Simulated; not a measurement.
# BaSc2NiO5, PBE: a self-consistent calculation at fixed positions

Program: an electronic-structure code (development build), plane waves with its own PAW datasets. The cell is a known structure type with other elements put in, at an estimated volume. It was generated, and needn't be a real material.

## Input

Lengths are in Å, energies in eV and positions fractional. Keys for the starting density, mixing and convergence are left out.

```yaml
crystal:
  lattice:
    - [0.0, 5.630722, 0.0]
    - [3.657844, 0.0, 0.0]
    - [1.828922, 2.815361, -5.545701]
  atoms:
    - { symbol: Ba, position: [0.0, 0.0, 0.0] }
    - { symbol: Sc, position: [0.7027, 0.2027, 0.5946] }
    - { symbol: Sc, position: [0.2973, 0.7973, 0.4054] }
    - { symbol: Ni, position: [0.5, 0.5, 0.0], spin: 2.0 }
    - { symbol: O, position: [0.106, 0.351, 0.298] }
    - { symbol: O, position: [0.596, 0.351, 0.298] }
    - { symbol: O, position: [0.894, 0.649, 0.702] }
    - { symbol: O, position: [0.404, 0.649, 0.702] }
    - { symbol: O, position: [0.5, 0.0, 0.0] }
kpoints:
  mp_grid: { grid: [4, 5, 3], shift: [0.5, 0.5, 0.0] }
magnetization:
  spin_polarized: true
  magnetic_field: 311.82
scf:
  occupations: { method: cold, width: 0.1112 }
hamiltonian:
  pseudopotentials: { kind: paw }
  xc: pbe
basis:
  ecutwfc: 420
```

## Result

- Free energy: -18908.8618 eV per cell, -2100.9846 eV per atom (its zero depends on the PAW datasets)
- Energy extrapolated to zero smearing: -18908.8620 eV per cell
- Valence electrons: 80
- k-points at the start of the run: 30
- Spin: collinear
- Total spin moment of the cell: about 2.0 μB

Electrons near each atom are the smooth valence density's integral over a sphere (radii in Å: Ba 1.40, Sc 1.40, Ni 1.38, O 0.95). The spheres may overlap, only waves up to 11 Å⁻¹ are summed, and the values aren't ionic charges. The spin moments are the program's own, from other spheres that don't overlap.

| Atom | Electrons | Spin moment, μB |
|---|---|---|
| Ba 1 | 7.41 | 0.00 |
| Sc 2 | 9.59 | 0.02 |
| Sc 3 | 9.59 | 0.02 |
| Ni 4 | 18.31 | 1.44 |
| O 5 | 5.64 | 0.08 |
| O 6 | 5.64 | 0.08 |
| O 7 | 5.64 | 0.08 |
| O 8 | 5.64 | 0.08 |
| O 9 | 5.82 | 0.08 |

Long-wave Fourier components of the smooth valence density, as its integral over the cell times exp(-iG·r), in electrons:

| h k l | d, Å | Re | Im |
|---|---|---|---|
| 0 0 1 | 5.546 | 7.45 | 0.00 |
| 1 0 0 | 5.021 | -20.4 | 0.00 |
| 1 0 1 | 5.021 | -20.4 | 0.00 |
| 0 1 0 | 3.474 | -12.6 | 0.00 |
| 0 1 1 | 3.474 | -12.6 | 0.00 |
| 1 0 2 | 3.091 | -4.07 | 0.00 |
| 1 0 -1 | 3.091 | -4.07 | 0.00 |
| 1 1 1 | 3.067 | 0.29 | 0.00 |
| 1 -1 0 | 3.067 | 0.29 | 0.00 |
| 2 0 1 | 2.815 | 14.9 | 0.00 |
| 0 0 2 | 2.773 | 10.5 | 0.00 |
| 1 1 0 | 2.684 | 20.6 | 0.00 |
| 1 1 2 | 2.684 | 20.6 | 0.00 |
| 1 -1 1 | 2.684 | 20.6 | 0.00 |

This state isn't known to be the ground state.
